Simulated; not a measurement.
# Ga4Na, BLYP: a self-consistent calculation at fixed positions

Program: an electronic-structure code (development build), plane waves with its own PAW datasets. The cell matches entry 7221112 of the Crystallography Open Database, at 1.030 times its volume per atom.

## Input

Lengths are in Å, energies in eV and positions fractional. Keys for the starting density, mixing and convergence are left out.

```yaml
crystal:
  lattice:
    - [-2.13574991, 2.13574991, 5.69129384]
    - [2.13574991, -2.13574991, 5.69129384]
    - [2.13574991, 2.13574991, -5.69129384]
  atoms:
    - { symbol: Ga, position: [0.75, 0.25, 0.5] }
    - { symbol: Ga, position: [0.25, 0.75, 0.5] }
    - { symbol: Na, position: [0.0, 0.0, 0.0] }
    - { symbol: Ga, position: [0.3888, 0.3888, 0.0] }
    - { symbol: Ga, position: [0.6112, 0.6112, 0.0] }
kpoints:
  mp_grid: { grid: [5, 5, 6], shift: [0.0, 0.0, 0.0] }
magnetization:
  spin_polarized: false
scf:
  occupations: { method: fermi_dirac }
  lower_state_search: "off"
hamiltonian:
  pseudopotentials: { kind: paw }
  xc: blyp
basis:
  ecutwfc: 420
```

## Result

- Free energy: -16661.5314 eV per cell, -3332.3063 eV per atom (its zero depends on the PAW datasets)
- Energy extrapolated to zero smearing: -16661.5083 eV per cell
- Valence electrons: 61
- k-points at the start of the run: 48
- Spin: not polarised

Electrons near each atom are the smooth valence density's integral over a sphere (radii in Å: Ga 1.40, Na 1.40). The spheres may overlap, only waves up to 11 Å⁻¹ are summed, and the values aren't ionic charges.

| Atom | Electrons |
|---|---|
| Ga 1 | 12.04 |
| Ga 2 | 12.04 |
| Na 3 | 8.22 |
| Ga 4 | 12.13 |
| Ga 5 | 12.13 |

Long-wave Fourier components of the smooth valence density, as its integral over the cell times exp(-iG·r), in electrons:

| h k l | d, Å | Re | Im |
|---|---|---|---|
| 1 1 -1 | 5.691 | -11.1 | 0.00 |
| 0 1 0 | 3.999 | -8.65 | 0.00 |
| 0 1 -1 | 3.999 | -8.65 | 0.00 |
| 1 0 0 | 3.999 | -8.65 | 0.00 |
| 1 0 -1 | 3.999 | -8.65 | 0.00 |
| 0 0 1 | 3.020 | 6.58 | 0.00 |
| 1 -1 0 | 3.020 | 6.60 | 0.00 |
| 2 2 -2 | 2.846 | 7.47 | 0.00 |
| 1 2 -2 | 2.837 | 15.3 | 0.00 |
| 1 2 -1 | 2.837 | 15.3 | 0.00 |
| 2 1 -2 | 2.837 | 15.3 | 0.00 |
| 2 1 -1 | 2.837 | 15.3 | 0.00 |
| 0 2 -1 | 2.668 | 26.2 | 0.00 |
| 1 1 0 | 2.668 | 26.2 | 0.00 |

This state isn't known to be the ground state.
